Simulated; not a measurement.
# C2Tb, HSE06: a self-consistent calculation at fixed positions

Program: an electronic-structure code (development build), plane waves with its own PAW datasets. The cell is a known structure type with other elements put in, at an estimated volume. It was generated, and needn't be a real material.

## Input

Lengths are in Å, energies in eV and positions fractional. Keys for the starting density, mixing and convergence are left out.

```yaml
crystal:
  lattice:
    - [3.361536, 0.0, 0.0]
    - [-1.680768, 2.911176, 0.0]
    - [0.0, 0.0, 3.965762]
  atoms:
    - { symbol: C, position: [0.3333, 0.6667, 0.5] }
    - { symbol: C, position: [0.6666, 0.3333, 0.5] }
    - { symbol: Tb, position: [0.0, 0.0, 0.0] }
kpoints:
  mp_grid: { grid: [4, 4, 3], shift: [0, 0, 0] }
magnetization:
  spin_polarized: false
scf:
  occupations: { method: cold, width: 0.1569 }
hamiltonian:
  pseudopotentials: { kind: paw }
  xc: hse06
basis:
  ecutwfc: 420
```

## Result

The hybrid ran on the mesh above. Its free energy and density were then corrected to a 6×6×5 mesh, by adding the change that a PBE run showed between the two meshes.

- Free energy: -10437.3719 eV per cell, -3479.1240 eV per atom (its zero depends on the PAW datasets)
- Valence electrons: 27
- Spin: not polarised

Electrons near each atom are the smooth valence density's integral over a sphere (radii in Å: C 1.06, Tb 1.40). The spheres may overlap, only waves up to 11 Å⁻¹ are summed, and the values aren't ionic charges.

| Atom | Electrons |
|---|---|
| C 1 | 3.50 |
| C 2 | 3.50 |
| Tb 3 | 16.79 |

Long-wave Fourier components of the smooth valence density, as its integral over the cell times exp(-iG·r), in electrons:

| h k l | d, Å | Re | Im |
|---|---|---|---|
| 0 0 1 | 3.966 | 8.07 | 0.00 |
| 0 1 0 | 2.911 | 9.00 | 0.00 |
| 1 0 0 | 2.911 | 8.99 | 0.00 |
| 1 -1 0 | 2.911 | 8.99 | 0.00 |
| 0 1 1 | 2.347 | 10.8 | 0.00 |
| 0 1 -1 | 2.347 | 10.8 | 0.00 |
| 1 0 1 | 2.347 | 10.8 | 0.00 |
| 1 0 -1 | 2.347 | 10.8 | 0.00 |
| 1 -1 1 | 2.347 | 10.8 | 0.00 |
| 1 -1 -1 | 2.347 | 10.8 | 0.00 |
| 0 0 2 | 1.983 | 9.28 | 0.00 |
| 1 1 0 | 1.681 | 7.19 | 0.00 |
| 1 -2 0 | 1.681 | 7.19 | 0.00 |
| 2 -1 0 | 1.681 | 7.19 | 0.00 |

A later search on this cell and these settings reached a lower state, so the state above isn't the ground state.
